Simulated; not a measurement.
# LiOs, r2SCAN: a self-consistent calculation at fixed positions

Program: an electronic-structure code (development build), plane waves with its own PAW datasets. The cell is a known structure type with other elements put in, at an estimated volume. It was generated, and needn't be a real material.

## Input

Lengths are in Å, energies in eV and positions fractional. Keys for the starting density, mixing and convergence are left out.

```yaml
crystal:
  lattice:
    - [0.0, 2.2516, 2.2516]
    - [2.2516, 0.0, 2.2516]
    - [2.2516, 2.2516, 0.0]
  atoms:
    - { symbol: Li, position: [0.0, 0.0, 0.0] }
    - { symbol: Os, position: [0.5, 0.5, 0.5] }
kpoints:
  mp_grid: { grid: [7, 7, 7], shift: [0.0, 0.0, 0.0] }
magnetization:
  spin_polarized: false
scf:
  occupations: { method: fermi_dirac }
  lower_state_search: "off"
hamiltonian:
  pseudopotentials: { kind: paw }
  xc: r2scan
basis:
  ecutwfc: 500
```

## Result

- Free energy: -11599.8800 eV per cell, -5799.9400 eV per atom (its zero depends on the PAW datasets)
- Energy extrapolated to zero smearing: -11599.8690 eV per cell
- Valence electrons: 19
- k-points at the start of the run: 20
- Spin: not polarised

Electrons near each atom are the smooth valence density's integral over a sphere (radii in Å: Li 1.40, Os 1.40). The spheres may overlap, only waves up to 11 Å⁻¹ are summed, and the values aren't ionic charges.

| Atom | Electrons |
|---|---|
| Li 1 | 5.07 |
| Os 2 | 14.70 |

Long-wave Fourier components of the smooth valence density, as its integral over the cell times exp(-iG·r), in electrons:

| h k l | d, Å | Re | Im |
|---|---|---|---|
| 0 0 1 | 2.600 | -5.89 | 0.00 |
| 0 1 0 | 2.600 | -5.89 | 0.00 |
| 1 0 0 | 2.600 | -5.89 | 0.00 |
| 1 1 1 | 2.600 | -5.89 | 0.00 |
| 0 1 1 | 2.252 | 7.85 | 0.00 |
| 1 0 1 | 2.252 | 7.85 | 0.00 |
| 1 1 0 | 2.252 | 7.85 | 0.00 |
| 1 2 1 | 1.592 | 4.34 | 0.00 |
| 2 1 1 | 1.592 | 4.34 | 0.00 |
| 0 1 -1 | 1.592 | 4.34 | 0.00 |
| 1 0 -1 | 1.592 | 4.34 | 0.00 |
| 1 1 2 | 1.592 | 4.34 | 0.00 |
| 1 -1 0 | 1.592 | 4.34 | 0.00 |
| 0 1 2 | 1.358 | -0.78 | 0.00 |

This state isn't known to be the ground state.
